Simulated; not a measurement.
# Ag4Ga4S8, a composed functional: a self-consistent calculation at fixed positions

Program: an electronic-structure code (development build), plane waves with its own PAW datasets. The cell is strained, with displaced atoms. It was generated, and needn't be a real material.

## Input

Lengths are in Å, energies in eV and positions fractional. Keys for the starting density, mixing and convergence are left out.

```yaml
crystal:
  lattice:
    - [-2.840711, 2.976331, 5.104181]
    - [5.815958, 0.002366, 0.073982]
    - [2.845442, 8.742636, -4.997221]
  atoms:
    - { symbol: Ag, position: [0.995403, 0.993839, 0.998857] }
    - { symbol: Ag, position: [0.495456, 0.995425, 0.495806] }
    - { symbol: Ag, position: [0.133005, 0.276411, 0.620084] }
    - { symbol: Ag, position: [0.619388, 0.242882, 0.124841] }
    - { symbol: Ga, position: [0.246218, 0.50165, 0.245319] }
    - { symbol: Ga, position: [0.743036, 0.496402, 0.754203] }
    - { symbol: Ga, position: [0.379847, 0.741586, 0.87999] }
    - { symbol: Ga, position: [0.868499, 0.743971, 0.374531] }
    - { symbol: S, position: [0.309764, 0.399742, 0.067675] }
    - { symbol: S, position: [0.816674, 0.407798, 0.565525] }
    - { symbol: S, position: [0.164524, 0.114829, 0.426641] }
    - { symbol: S, position: [0.674693, 0.126556, 0.92176] }
    - { symbol: S, position: [0.061104, 0.838569, 0.817303] }
    - { symbol: S, position: [0.5587, 0.845153, 0.310843] }
    - { symbol: S, position: [0.447128, 0.630582, 0.699311] }
    - { symbol: S, position: [0.951553, 0.6321, 0.20364] }
kpoints:
  mp_grid: { grid: [3, 4, 2], shift: [0.0, 0.5, 0.0] }
magnetization:
  spin_polarized: false
scf:
  occupations: { method: fermi_dirac }
  lower_state_search: "off"
hamiltonian:
  pseudopotentials: { kind: paw }
  xc: { exchange: r2scan, correlation: pbe }
basis:
  ecutwfc: 500
```

## Result

- Free energy: -52830.3581 eV per cell, -3301.8974 eV per atom (its zero depends on the PAW datasets)
- Energy extrapolated to zero smearing: -52830.3581 eV per cell
- Valence electrons: 176
- k-points at the start of the run: 12
- Spin: not polarised

Electrons near each atom are the smooth valence density's integral over a sphere (radii in Å: Ag 1.40, Ga 1.40, S 1.32). The spheres may overlap, only waves up to 11 Å⁻¹ are summed, and the values aren't ionic charges.

| Atom | Electrons |
|---|---|
| Ag 1 | 18.08 |
| Ag 2 | 18.07 |
| Ag 3 | 18.08 |
| Ag 4 | 18.06 |
| Ga 5 | 12.15 |
| Ga 6 | 12.14 |
| Ga 7 | 12.12 |
| Ga 8 | 12.18 |
| S 9 | 5.48 |
| S 10 | 5.45 |
| S 11 | 5.42 |
| S 12 | 5.46 |
| S 13 | 5.42 |
| S 14 | 5.46 |
| S 15 | 5.47 |
| S 16 | 5.47 |

Long-wave Fourier components of the smooth valence density, as the integral over the cell of the density times exp(-iG·r), in electrons:

| h k l | d, Å | Re | Im |
|---|---|---|---|
| 0 0 1 | 10.087 | 0.54 | -1.08 |
| 1 0 0 | 5.940 | -1.31 | -0.57 |
| 1 0 1 | 5.124 | 7.48 | 9.11 |
| 1 0 -1 | 5.112 | 0.09 | 1.41 |
| 0 1 0 | 5.111 | 5.41 | -6.38 |
| 0 1 1 | 5.086 | 2.00 | -2.59 |
| 0 0 2 | 5.043 | 9.69 | -7.37 |
| 1 -1 0 | 5.029 | -1.29 | 1.71 |
| 1 -1 -1 | 5.000 | 9.99 | -8.86 |
| 0 1 -1 | 4.168 | 1.36 | 3.14 |
| 0 1 2 | 4.128 | 0.03 | 2.91 |
| 1 -1 1 | 4.126 | 0.12 | -0.77 |
| 1 -1 -2 | 4.078 | -1.57 | -0.32 |
| 1 0 2 | 3.850 | -2.03 | -1.00 |

This state isn't known to be the ground state.
